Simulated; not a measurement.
# FeSnPd2S4, a composed functional: a self-consistent calculation at fixed positions

Program: an electronic-structure code (development build), plane waves with its own PAW datasets. The cell is a known structure type with other elements put in, at an estimated volume. It was generated, and needn't be a real material.

## Input

Lengths are in Å, energies in eV and positions fractional. Keys for the starting density, mixing and convergence are left out.

```yaml
crystal:
  lattice:
    - [0.0, 5.542627, 0.0]
    - [5.542627, 0.0, 0.0]
    - [2.771313, 2.771313, -5.291567]
  atoms:
    - { symbol: Fe, position: [0.0, 0.0, 0.0] }
    - { symbol: Sn, position: [0.5, 0.5, 0.0] }
    - { symbol: Pd, position: [0.25, 0.75, 0.5] }
    - { symbol: Pd, position: [0.75, 0.25, 0.5] }
    - { symbol: S, position: [0.377, 0.377, 0.736] }
    - { symbol: S, position: [0.623, 0.113, 0.264] }
    - { symbol: S, position: [0.887, 0.887, 0.736] }
    - { symbol: S, position: [0.113, 0.623, 0.264] }
kpoints:
  mp_grid: { grid: [4, 4, 4], shift: [0.0, 0.0, 0.5] }
magnetization:
  spin_polarized: false
scf:
  occupations: { method: fermi_dirac }
  lower_state_search: "off"
hamiltonian:
  pseudopotentials: { kind: paw }
  xc: { exchange: pbe, correlation: lda }
basis:
  ecutwfc: 420
```

## Result

- Free energy: -28314.6409 eV per cell, -3539.3301 eV per atom (its zero depends on the PAW datasets)
- Energy extrapolated to zero smearing: -28314.5032 eV per cell
- Valence electrons: 90
- k-points at the start of the run: 11
- Spin: not polarised

Electrons near each atom are the smooth valence density's integral over a sphere (radii in Å: Fe 1.40, Sn 1.40, Pd 1.40, S 1.32). The spheres may overlap, only waves up to 11 Å⁻¹ are summed, and the values aren't ionic charges.

| Atom | Electrons |
|---|---|
| Fe 1 | 15.49 |
| Sn 2 | 12.40 |
| Pd 3 | 17.56 |
| Pd 4 | 17.56 |
| S 5 | 5.56 |
| S 6 | 5.56 |
| S 7 | 5.56 |
| S 8 | 5.56 |

Long-wave Fourier components of the smooth valence density, as its integral over the cell times exp(-iG·r), in electrons:

| h k l | d, Å | Re | Im |
|---|---|---|---|
| 0 0 1 | 5.292 | -7.09 | 0.00 |
| 1 0 1 | 4.910 | 3.32 | 0.00 |
| 0 1 0 | 4.910 | 3.32 | 0.00 |
| 0 1 1 | 4.910 | 3.32 | 0.00 |
| 1 0 0 | 4.910 | 3.32 | 0.00 |
| 1 1 1 | 3.919 | -4.90 | 0.00 |
| 1 -1 0 | 3.919 | -4.90 | 0.00 |
| 1 -1 1 | 3.150 | 44.4 | 11.4 |
| 1 1 2 | 3.150 | 44.4 | -11.4 |
| 1 -1 -1 | 3.150 | 44.4 | -11.4 |
| 1 1 0 | 3.150 | 44.4 | 11.4 |
| 1 0 2 | 2.976 | 3.07 | 0.00 |
| 0 1 2 | 2.976 | 3.07 | 0.00 |
| 0 1 -1 | 2.976 | 3.07 | 0.00 |

This state isn't known to be the ground state.
